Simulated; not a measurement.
# PrCr2Se2, r2SCAN: a self-consistent calculation at fixed positions

Program: an electronic-structure code (development build), plane waves with its own PAW datasets. The cell is a known structure type with other elements put in, at an estimated volume. It was generated, and needn't be a real material.

## Input

Lengths are in Å, energies in eV and positions fractional. Keys for the starting density, mixing and convergence are left out.

```yaml
crystal:
  lattice:
    - [0.0, 4.375091, 0.0]
    - [4.375091, 0.0, 0.0]
    - [2.187545, 2.187545, -5.18036]
  atoms:
    - { symbol: Pr, position: [0.0, 0.0, 0.0] }
    - { symbol: Cr, position: [0.39, 0.39, 0.22] }
    - { symbol: Cr, position: [0.61, 0.61, 0.78] }
    - { symbol: Se, position: [0.75, 0.25, 0.5] }
    - { symbol: Se, position: [0.25, 0.75, 0.5] }
kpoints:
  mp_grid: { grid: [5, 5, 4], shift: [0.0, 0.0, 0.5] }
magnetization:
  spin_polarized: false
scf:
  occupations: { method: fermi_dirac }
  lower_state_search: standard
hamiltonian:
  pseudopotentials: { kind: paw }
  xc: r2scan
basis:
  ecutwfc: 500
```

## Result

- Free energy: -24669.7660 eV per cell, -4933.9532 eV per atom (its zero depends on the PAW datasets)
- Energy extrapolated to zero smearing: -24669.5982 eV per cell
- Valence electrons: 73
- k-points at the start of the run: 30
- Spin: not polarised

Electrons near each atom are the smooth valence density's integral over a sphere (radii in Å: Pr 1.40, Cr 1.40, Se 1.40). The spheres may overlap, only waves up to 11 Å⁻¹ are summed, and the values aren't ionic charges.

| Atom | Electrons |
|---|---|
| Pr 1 | 10.32 |
| Cr 2 | 13.41 |
| Cr 3 | 13.41 |
| Se 4 | 15.19 |
| Se 5 | 15.19 |

Long-wave Fourier components of the smooth valence density, as its integral over the cell times exp(-iG·r), in electrons:

| h k l | d, Å | Re | Im |
|---|---|---|---|
| 0 0 1 | 5.180 | -13.6 | 0.00 |
| 0 1 0 | 4.030 | -9.31 | 0.00 |
| 0 1 1 | 4.030 | -9.31 | 0.00 |
| 1 0 0 | 4.030 | -9.31 | 0.00 |
| 1 0 1 | 4.030 | -9.31 | 0.00 |
| 1 -1 0 | 3.094 | 2.68 | 0.00 |
| 1 1 1 | 3.094 | 2.68 | 0.00 |
| 0 1 2 | 2.711 | 13.1 | 0.00 |
| 0 1 -1 | 2.711 | 13.1 | 0.00 |
| 1 0 2 | 2.711 | 13.1 | 0.00 |
| 1 0 -1 | 2.711 | 13.1 | 0.00 |
| 1 1 2 | 2.656 | 27.9 | 0.00 |
| 1 -1 1 | 2.656 | 27.9 | 0.00 |
| 1 -1 -1 | 2.656 | 27.9 | 0.00 |

This state isn't known to be the ground state.
